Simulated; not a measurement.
# TeCu2Sr2O6, LDA: a self-consistent calculation at fixed positions

Program: an electronic-structure code (development build), plane waves with its own PAW datasets. The cell is a known structure type with other elements put in, at an estimated volume. It was generated, and needn't be a real material.

## Input

Lengths are in Å, energies in eV and positions fractional. Keys for the starting density, mixing and convergence are left out.

```yaml
crystal:
  lattice:
    - [2.97697619, 4.5261166, 0.0]
    - [2.97697619, -4.5261166, 0.0]
    - [2.49448426, 0.0, -5.67183943]
  atoms:
    - { symbol: Te, position: [0.0, 0.0, 0.0] }
    - { symbol: Cu, position: [0.66475, 0.33525, 0.0] }
    - { symbol: Cu, position: [0.33525, 0.66475, 0.0] }
    - { symbol: Sr, position: [0.18392, 0.81608, 0.5] }
    - { symbol: Sr, position: [0.81608, 0.18392, 0.5] }
    - { symbol: O, position: [0.3568, 0.0304, 0.7879] }
    - { symbol: O, position: [0.9696, 0.6432, 0.2121] }
    - { symbol: O, position: [0.6432, 0.9696, 0.2121] }
    - { symbol: O, position: [0.0304, 0.3568, 0.7879] }
    - { symbol: O, position: [0.7574, 0.7574, 0.836] }
    - { symbol: O, position: [0.2426, 0.2426, 0.164] }
kpoints:
  mp_grid: { grid: [4, 4, 3], shift: [0.5, 0.5, 0.0] }
magnetization:
  spin_polarized: false
scf:
  occupations: { method: fermi_dirac, width: 0.1071 }
  lower_state_search: "off"
hamiltonian:
  pseudopotentials: { kind: paw }
  xc: lda
basis:
  ecutwfc: 420
```

## Result

- Free energy: -30159.7951 eV per cell, -2741.7996 eV per atom (its zero depends on the PAW datasets)
- Energy extrapolated to zero smearing: -30159.7216 eV per cell
- Valence electrons: 110
- k-points at the start of the run: 16
- Spin: not polarised

Electrons near each atom are the smooth valence density's integral over a sphere (radii in Å: Te 1.40, Cu 1.40, Sr 1.40, O 0.95). The spheres may overlap, only waves up to 11 Å⁻¹ are summed, and the values aren't ionic charges.

| Atom | Electrons |
|---|---|
| Te 1 | 14.70 |
| Cu 2 | 18.68 |
| Cu 3 | 18.68 |
| Sr 4 | 8.18 |
| Sr 5 | 8.18 |
| O 6 | 5.68 |
| O 7 | 5.68 |
| O 8 | 5.68 |
| O 9 | 5.68 |
| O 10 | 5.64 |
| O 11 | 5.64 |

Long-wave Fourier components of the smooth valence density, as its integral over the cell times exp(-iG·r), in electrons:

| h k l | d, Å | Re | Im |
|---|---|---|---|
| 0 0 1 | 5.672 | 43.8 | 0.00 |
| 0 1 0 | 4.669 | 4.93 | 0.00 |
| 1 0 0 | 4.669 | 4.93 | 0.00 |
| 1 -1 0 | 4.526 | -12.4 | 0.00 |
| 0 1 1 | 4.432 | -8.29 | 0.00 |
| 1 0 1 | 4.432 | -8.29 | 0.00 |
| 1 -1 1 | 3.538 | 5.83 | 0.00 |
| 1 -1 -1 | 3.538 | 5.83 | 0.00 |
| 0 1 -1 | 3.116 | -9.49 | 0.00 |
| 1 0 -1 | 3.116 | -9.49 | 0.00 |
| 1 1 1 | 2.966 | 31.5 | 0.00 |
| 0 1 2 | 2.910 | -8.99 | 0.00 |
| 1 0 2 | 2.910 | -8.99 | 0.00 |
| 0 0 2 | 2.836 | 26.1 | 0.00 |

This state isn't known to be the ground state.
